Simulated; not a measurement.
# Np8, r2SCAN +U: a self-consistent calculation at fixed positions

Program: an electronic-structure code (development build), plane waves with its own PAW datasets. The cell matches entry 9008585 of the Crystallography Open Database, at 1.000 times its volume per atom.

## Input

Lengths are in Å, energies in eV and positions fractional. Keys for the starting density, mixing and convergence are left out.

```yaml
crystal:
  lattice:
    - [4.723, 0.0, 0.0]
    - [0.0, 4.887, 0.0]
    - [0.0, 0.0, 6.663]
  atoms:
    - { symbol: Np, position: [0.25, 0.208, 0.036], spin: -3.0 }
    - { symbol: Np, position: [0.25, 0.292, 0.536], spin: 3.0 }
    - { symbol: Np, position: [0.75, 0.792, 0.964], spin: -3.0 }
    - { symbol: Np, position: [0.75, 0.708, 0.464], spin: -3.0 }
    - { symbol: Np, position: [0.25, 0.842, 0.319], spin: 3.0 }
    - { symbol: Np, position: [0.25, 0.658, 0.819], spin: -3.0 }
    - { symbol: Np, position: [0.75, 0.158, 0.681], spin: -3.0 }
    - { symbol: Np, position: [0.75, 0.342, 0.181], spin: -3.0 }
kpoints:
  mp_grid: { grid: [4, 4, 3], shift: [0.0, 0.5, 0.5] }
magnetization:
  spin_polarized: true
scf:
  occupations: { method: fermi_dirac }
hamiltonian:
  pseudopotentials: { kind: paw }
  xc: r2scan
  hubbard:
    projectors: all-electron-ortho-atomic
    sites: [{ species: Np, l: f, u_eff: 4.18 }]
basis:
  ecutwfc: 500
```

## Result

- Free energy: -116551.9452 eV per cell, -14568.9932 eV per atom (its zero depends on the PAW datasets)
- Energy extrapolated to zero smearing: -116551.8505 eV per cell
- Valence electrons: 120
- k-points at the start of the run: 24 (the crystal's symmetry wasn't imposed)
- Spin: collinear
- Total spin moment of the cell: about 0.0 μB

Electrons near each atom are the smooth valence density's integral over a sphere (radii in Å: Np 1.40). The spheres may overlap, only waves up to 11 Å⁻¹ are summed, and the values aren't ionic charges. The spin moments are the program's own, from other spheres that don't overlap.

| Atom | Electrons | Spin moment, μB |
|---|---|---|
| Np 1 | 13.10 | -3.31 |
| Np 2 | 13.10 | 3.31 |
| Np 3 | 13.10 | 3.31 |
| Np 4 | 13.10 | -3.31 |
| Np 5 | 13.04 | 3.34 |
| Np 6 | 13.04 | -3.34 |
| Np 7 | 13.04 | -3.34 |
| Np 8 | 13.04 | 3.34 |

Long-wave Fourier components of the smooth valence density, as the integral over the cell of the density times exp(-iG·r), in electrons:

| h k l | d, Å | Re | Im |
|---|---|---|---|
| 0 1 1 | 3.941 | 0.91 | 0.00 |
| 0 1 -1 | 3.941 | 0.91 | 0.00 |
| 1 1 0 | 3.396 | -4.01 | 0.00 |
| 1 -1 0 | 3.396 | 4.01 | 0.00 |
| 0 0 2 | 3.332 | 7.70 | 0.00 |
| 1 1 1 | 3.026 | -14.9 | 0.00 |
| 1 1 -1 | 3.026 | 14.9 | 0.00 |
| 1 -1 1 | 3.026 | -14.9 | 0.00 |
| 1 -1 -1 | 3.026 | 14.9 | 0.00 |
| 0 1 2 | 2.753 | -24.5 | 0.00 |
| 0 1 -2 | 2.753 | 24.5 | 0.00 |
| 1 0 2 | 2.722 | 7.09 | 0.00 |
| 1 0 -2 | 2.722 | -7.09 | 0.00 |
| 0 2 0 | 2.443 | -23.0 | 0.00 |

This state isn't known to be the ground state. An open f shell has many self-consistent states, and a run often ends in a higher one.
